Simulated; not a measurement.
# PdI2Cs2Br4, PBE: a self-consistent calculation at fixed positions

Program: an electronic-structure code (development build), plane waves with its own PAW datasets. The cell is strained, with displaced atoms. It was generated, and needn't be a real material.

## Input

Lengths are in Å, energies in eV and positions fractional. Keys for the starting density, mixing and convergence are left out.

```yaml
crystal:
  lattice:
    - [-4.320434, 4.275293, 4.565669]
    - [4.229197, -4.421033, 4.616599]
    - [4.393122, 4.493721, -4.701854]
  atoms:
    - { symbol: Pd, position: [0.995145, 0.991164, 0.006911] }
    - { symbol: I, position: [0.35642, 0.348067, 0.023515] }
    - { symbol: I, position: [0.625256, 0.649468, 0.95746] }
    - { symbol: Cs, position: [0.741623, 0.215096, 0.468903] }
    - { symbol: Cs, position: [0.248188, 0.765619, 0.532429] }
    - { symbol: Br, position: [0.172114, 0.185244, 0.377468] }
    - { symbol: Br, position: [0.18395, 0.797191, 0.996842] }
    - { symbol: Br, position: [0.787831, 0.750244, 0.560346] }
    - { symbol: Br, position: [0.756891, 0.116063, 0.917331] }
kpoints:
  mp_grid: { grid: [3, 3, 3], shift: [0.5, 0.5, 0.5] }
magnetization:
  spin_polarized: false
scf:
  occupations: { method: fermi_dirac }
  lower_state_search: "off"
hamiltonian:
  pseudopotentials: { kind: paw }
  xc: pbe
basis:
  ecutwfc: 420
```

## Result

- Free energy: -44480.5105 eV per cell, -4942.2789 eV per atom (its zero depends on the PAW datasets)
- Energy extrapolated to zero smearing: -44480.4948 eV per cell
- Valence electrons: 98
- k-points at the start of the run: 14
- Spin: not polarised

Electrons near each atom are the smooth valence density's integral over a sphere (radii in Å: Pd 1.40, I 1.40, Cs 1.40, Br 1.40). The spheres may overlap, only waves up to 11 Å⁻¹ are summed, and the values aren't ionic charges.

| Atom | Electrons |
|---|---|
| Pd 1 | 17.50 |
| I 2 | 14.98 |
| I 3 | 14.98 |
| Cs 4 | 6.68 |
| Cs 5 | 6.69 |
| Br 6 | 6.18 |
| Br 7 | 6.17 |
| Br 8 | 6.02 |
| Br 9 | 6.22 |

Long-wave Fourier components of the smooth valence density, as its integral over the cell times exp(-iG·r), in electrons:

| h k l | d, Å | Re | Im |
|---|---|---|---|
| 0 1 -1 | 6.440 | 12.4 | 2.23 |
| 1 0 -1 | 6.345 | 6.64 | 0.46 |
| 1 0 0 | 6.242 | 2.77 | 0.39 |
| 0 1 0 | 6.223 | 9.06 | 3.08 |
| 0 0 1 | 6.197 | 33.1 | 2.18 |
| 1 -1 0 | 6.097 | 35.4 | 1.24 |
| 1 1 -1 | 4.589 | 11.7 | 3.87 |
| 1 -1 1 | 4.382 | 34.2 | -0.88 |
| 1 -1 -1 | 4.310 | 36.8 | 3.63 |
| 1 1 -2 | 3.753 | 8.48 | 3.74 |
| 0 2 -1 | 3.680 | 12.1 | 3.87 |
| 0 1 -2 | 3.664 | 0.45 | 3.32 |
| 2 0 -1 | 3.652 | 15.5 | 1.34 |
| 1 1 0 | 3.626 | 16.4 | 2.61 |

This state isn't known to be the ground state.
